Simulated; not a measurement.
# Cl6K2Ti, a composed functional: a self-consistent calculation at fixed positions

Program: an electronic-structure code (development build), plane waves with its own PAW datasets. The cell is strained, with displaced atoms. It was generated, and needn't be a real material.

## Input

Lengths are in Å, energies in eV and positions fractional. Keys for the starting density, mixing and convergence are left out.

```yaml
crystal:
  lattice:
    - [-0.028575, 4.988008, 4.98198]
    - [4.965826, -0.019476, 4.972881]
    - [4.968039, 4.981122, -0.021689]
  atoms:
    - { symbol: Cl, position: [0.763924, 0.243287, 0.237221] }
    - { symbol: Cl, position: [0.243422, 0.768664, 0.233315] }
    - { symbol: Cl, position: [0.239116, 0.767286, 0.764391] }
    - { symbol: Cl, position: [0.766971, 0.232128, 0.758659] }
    - { symbol: Cl, position: [0.237421, 0.23269, 0.761841] }
    - { symbol: Cl, position: [0.755865, 0.757765, 0.241557] }
    - { symbol: K, position: [0.258043, 0.245178, 0.244558] }
    - { symbol: K, position: [0.742795, 0.750208, 0.757805] }
    - { symbol: Ti, position: [0.997162, 0.997808, 0.009749] }
kpoints:
  mp_grid: { grid: [3, 3, 3], shift: [0.0, 0.0, 0.0] }
magnetization:
  spin_polarized: false
scf:
  occupations: { method: fermi_dirac }
  lower_state_search: "off"
hamiltonian:
  pseudopotentials: { kind: paw }
  xc: { exchange: r2scan, correlation: pbesol }
basis:
  ecutwfc: 500
```

## Result

- Free energy: -12137.7292 eV per cell, -1348.6366 eV per atom (its zero depends on the PAW datasets)
- Energy extrapolated to zero smearing: -12137.7292 eV per cell
- Valence electrons: 72
- k-points at the start of the run: 14
- Spin: not polarised

Electrons near each atom are the smooth valence density's integral over a sphere (radii in Å: Cl 1.28, K 1.40, Ti 1.40). The spheres may overlap, only waves up to 11 Å⁻¹ are summed, and the values aren't ionic charges.

| Atom | Electrons |
|---|---|
| Cl 1 | 6.25 |
| Cl 2 | 6.26 |
| Cl 3 | 6.26 |
| Cl 4 | 6.25 |
| Cl 5 | 6.26 |
| Cl 6 | 6.24 |
| K 7 | 7.78 |
| K 8 | 7.78 |
| Ti 9 | 10.86 |

Long-wave Fourier components of the smooth valence density, as its integral over the cell times exp(-iG·r), in electrons:

| h k l | d, Å | Re | Im |
|---|---|---|---|
| 1 0 0 | 5.777 | 11.7 | 0.15 |
| 0 0 1 | 5.766 | 13.2 | -0.55 |
| 0 1 0 | 5.763 | 13.3 | 0.12 |
| 1 1 1 | 5.733 | 12.1 | -0.28 |
| 1 0 1 | 4.994 | 6.83 | -0.24 |
| 1 1 0 | 4.988 | 6.78 | -1.29 |
| 0 1 1 | 4.981 | 6.85 | 0.33 |
| 1 -1 0 | 3.536 | 11.0 | -0.19 |
| 1 0 -1 | 3.536 | 10.8 | -0.05 |
| 0 1 -1 | 3.534 | 10.9 | 0.50 |
| 2 1 1 | 3.525 | 10.8 | -0.73 |
| 1 1 2 | 3.518 | 10.8 | -0.19 |
| 1 2 1 | 3.514 | 10.9 | 0.07 |
| 1 -1 1 | 3.015 | 6.02 | -0.40 |

This state isn't known to be the ground state.
